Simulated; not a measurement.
# Co2B2Nd, r2SCAN: a self-consistent calculation at fixed positions

Program: an electronic-structure code (development build), plane waves with its own PAW datasets. The cell matches entry 1511000 of the Crystallography Open Database, at 0.962 times its volume per atom.

## Input

Lengths are in Å, energies in eV and positions fractional. Keys for the starting density, mixing and convergence are left out.

```yaml
crystal:
  lattice:
    - [-1.76998091, 1.76998091, 4.81093249]
    - [1.76998091, -1.76998091, 4.81093249]
    - [1.76998091, 1.76998091, -4.81093249]
  atoms:
    - { symbol: Co, position: [0.75, 0.25, 0.5], spin: 3.0 }
    - { symbol: Co, position: [0.25, 0.75, 0.5], spin: 3.0 }
    - { symbol: B, position: [0.375, 0.375, 0.0] }
    - { symbol: B, position: [0.625, 0.625, 0.0] }
    - { symbol: Nd, position: [0.0, 0.0, 0.0], spin: 3.0 }
kpoints:
  mp_grid: { grid: [5, 5, 7], shift: [0.0, 0.0, 0.0] }
magnetization:
  spin_polarized: true
scf:
  occupations: { method: fermi_dirac }
hamiltonian:
  pseudopotentials: { kind: paw }
  xc: r2scan
basis:
  ecutwfc: 500
```

## Result

- Free energy: -17922.7815 eV per cell, -3584.5563 eV per atom (its zero depends on the PAW datasets)
- Energy extrapolated to zero smearing: -17922.7351 eV per cell
- Valence electrons: 54
- k-points at the start of the run: 88 (the crystal's symmetry wasn't imposed)
- Spin: collinear
- Total spin moment of the cell: about 2.9 μB

Electrons near each atom are the smooth valence density's integral over a sphere (radii in Å: Co 1.39, B 1.15, Nd 1.40). The spheres may overlap, only waves up to 11 Å⁻¹ are summed, and the values aren't ionic charges. The spin moments are the program's own, from other spheres that don't overlap.

| Atom | Electrons | Spin moment, μB |
|---|---|---|
| Co 1 | 17.23 | -0.14 |
| Co 2 | 17.23 | -0.14 |
| B 3 | 2.84 | 0.01 |
| B 4 | 2.84 | 0.01 |
| Nd 5 | 11.61 | 2.99 |

Long-wave Fourier components of the smooth valence density, as its integral over the cell times exp(-iG·r), in electrons:

| h k l | d, Å | Re | Im |
|---|---|---|---|
| 1 1 -1 | 4.811 | -20.0 | 0.00 |
| 0 1 0 | 3.322 | 5.13 | 0.00 |
| 0 1 -1 | 3.322 | 5.13 | 0.00 |
| 1 0 0 | 3.322 | 5.13 | 0.00 |
| 1 0 -1 | 3.322 | 5.13 | 0.00 |
| 0 0 1 | 2.503 | -15.7 | 0.00 |
| 1 -1 0 | 2.503 | -15.7 | 0.00 |
| 2 2 -2 | 2.405 | 24.8 | 0.00 |
| 1 2 -2 | 2.377 | 5.77 | 0.00 |
| 1 2 -1 | 2.377 | 5.76 | 0.00 |
| 2 1 -2 | 2.377 | 5.76 | 0.00 |
| 2 1 -1 | 2.377 | 5.77 | 0.00 |
| 0 2 -1 | 2.220 | 24.8 | 0.00 |
| 1 1 0 | 2.220 | 24.8 | 0.00 |

This state isn't known to be the ground state. An open f shell has many self-consistent states, and a run often ends in a higher one.
